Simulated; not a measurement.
# Ba4As2, PBE: a self-consistent calculation at fixed positions

Program: an electronic-structure code (development build), plane waves with its own PAW datasets. The cell is strained, with displaced atoms. It was generated, and needn't be a real material.

## Input

Lengths are in Å, energies in eV and positions fractional. Keys for the starting density, mixing and convergence are left out.

```yaml
crystal:
  lattice:
    - [0.000252, 5.211052, 0.000213]
    - [5.212524, 0.000252, -0.000534]
    - [2.607291, 2.605292, -8.819831]
  atoms:
    - { symbol: Ba, position: [0.533157, 0.993289, 0.995512] }
    - { symbol: Ba, position: [0.04148, 0.504575, 0.986288] }
    - { symbol: Ba, position: [0.349177, 0.318507, 0.342509] }
    - { symbol: Ba, position: [0.726547, 0.772553, 0.642355] }
    - { symbol: As, position: [0.141634, 0.123319, 0.710035] }
    - { symbol: As, position: [0.855563, 0.879552, 0.276648] }
kpoints:
  mp_grid: { grid: [4, 4, 2], shift: [0.0, 0.0, 0.5] }
magnetization:
  spin_polarized: false
scf:
  occupations: { method: fermi_dirac }
  lower_state_search: "off"
hamiltonian:
  pseudopotentials: { kind: paw }
  xc: pbe
basis:
  ecutwfc: 420
```

## Result

- Free energy: -33515.1502 eV per cell, -5585.8584 eV per atom (its zero depends on the PAW datasets)
- Energy extrapolated to zero smearing: -33515.0899 eV per cell
- Valence electrons: 70
- k-points at the start of the run: 16
- Spin: not polarised

Electrons near each atom are the smooth valence density's integral over a sphere (radii in Å: Ba 1.40, As 1.40). The spheres may overlap, only waves up to 11 Å⁻¹ are summed, and the values aren't ionic charges.

| Atom | Electrons |
|---|---|
| Ba 1 | 7.41 |
| Ba 2 | 7.40 |
| Ba 3 | 7.35 |
| Ba 4 | 7.37 |
| As 5 | 13.97 |
| As 6 | 13.92 |

Long-wave Fourier components of the smooth valence density, as its integral over the cell times exp(-iG·r), in electrons:

| h k l | d, Å | Re | Im |
|---|---|---|---|
| 0 0 1 | 8.820 | 1.17 | 0.26 |
| 0 1 1 | 4.999 | 4.70 | 2.68 |
| 0 1 0 | 4.999 | 16.9 | 0.83 |
| 1 0 0 | 4.998 | 11.3 | 1.01 |
| 1 0 1 | 4.997 | 9.78 | 2.19 |
| 0 0 2 | 4.410 | -14.7 | -0.94 |
| 0 1 2 | 3.901 | -12.5 | -3.78 |
| 0 1 -1 | 3.900 | -11.2 | -1.29 |
| 1 0 -1 | 3.900 | -12.0 | -2.53 |
| 1 0 2 | 3.900 | -11.0 | -3.03 |
| 1 1 1 | 3.686 | 21.3 | -1.38 |
| 1 -1 0 | 3.685 | 22.9 | 3.04 |
| 1 1 2 | 3.401 | -16.8 | 1.07 |
| 1 -1 -1 | 3.401 | -18.4 | 2.55 |

This state isn't known to be the ground state.
